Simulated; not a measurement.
# Bi2Pb4Te2O5, r2SCAN: a self-consistent calculation at fixed positions

Program: an electronic-structure code (development build), plane waves with its own PAW datasets. The cell is a known structure type with other elements put in, at an estimated volume. It was generated, and needn't be a real material.

## Input

Lengths are in Å, energies in eV and positions fractional. Keys for the starting density, mixing and convergence are left out.

```yaml
crystal:
  lattice:
    - [1.988608, 3.444362, 0.0]
    - [-1.988608, 3.444362, 0.0]
    - [0.0, -2.296242, 22.318355]
  atoms:
    - { symbol: Bi, position: [0.54632, 0.54632, 0.63896] }
    - { symbol: Bi, position: [0.45368, 0.45368, 0.36104] }
    - { symbol: Pb, position: [0.92812, 0.92812, 0.78436] }
    - { symbol: Pb, position: [0.07188, 0.07188, 0.21564] }
    - { symbol: Pb, position: [0.3094, 0.3094, 0.9282] }
    - { symbol: Pb, position: [0.6906, 0.6906, 0.0718] }
    - { symbol: Te, position: [0.85456, 0.85456, 0.56368] }
    - { symbol: Te, position: [0.14544, 0.14544, 0.43632] }
    - { symbol: O, position: [0.23765, 0.23765, 0.71295] }
    - { symbol: O, position: [0.76235, 0.76235, 0.28705] }
    - { symbol: O, position: [0.61879, 0.61879, 0.85637] }
    - { symbol: O, position: [0.38121, 0.38121, 0.14363] }
    - { symbol: O, position: [0.0, 0.0, 0.0] }
kpoints:
  mp_grid: { grid: [5, 5, 1], shift: [0.5, 0.5, 0.0] }
magnetization:
  spin_polarized: false
scf:
  occupations: { method: fermi_dirac }
  lower_state_search: "off"
hamiltonian:
  pseudopotentials: { kind: paw }
  xc: r2scan
basis:
  ecutwfc: 500
```

## Result

- Free energy: -89332.4608 eV per cell, -6871.7278 eV per atom (its zero depends on the PAW datasets)
- Energy extrapolated to zero smearing: -89332.4596 eV per cell
- Valence electrons: 148
- k-points at the start of the run: 9
- Spin: not polarised

Electrons near each atom are the smooth valence density's integral over a sphere (radii in Å: Bi 1.40, Pb 1.40, Te 1.40, O 0.95). The spheres may overlap, only waves up to 11 Å⁻¹ are summed, and the values aren't ionic charges.

| Atom | Electrons |
|---|---|
| Bi 1 | 12.73 |
| Bi 2 | 12.73 |
| Pb 3 | 11.71 |
| Pb 4 | 11.71 |
| Pb 5 | 11.71 |
| Pb 6 | 11.71 |
| Te 7 | 14.23 |
| Te 8 | 14.23 |
| O 9 | 5.46 |
| O 10 | 5.46 |
| O 11 | 5.46 |
| O 12 | 5.46 |
| O 13 | 5.46 |

Long-wave Fourier components of the smooth valence density, as its integral over the cell times exp(-iG·r), in electrons:

| h k l | d, Å | Re | Im |
|---|---|---|---|
| 0 0 1 | 22.318 | -6.73 | 0.00 |
| 0 0 2 | 11.159 | 1.29 | 0.00 |
| 0 0 3 | 7.439 | 5.59 | 0.00 |
| 0 0 4 | 5.580 | -11.6 | 0.00 |
| 0 0 5 | 4.464 | 15.9 | 0.00 |
| 0 0 6 | 3.720 | -18.0 | 0.00 |
| 1 1 -1 | 3.440 | 3.13 | 0.00 |
| 0 1 0 | 3.440 | 3.13 | 0.00 |
| 1 0 0 | 3.440 | 3.13 | 0.00 |
| 1 1 0 | 3.426 | 3.68 | 0.00 |
| 0 1 -1 | 3.426 | 3.68 | 0.00 |
| 1 0 -1 | 3.426 | 3.68 | 0.00 |
| 1 1 -2 | 3.374 | -9.14 | 0.00 |
| 0 1 1 | 3.374 | -9.13 | 0.00 |

This state isn't known to be the ground state.
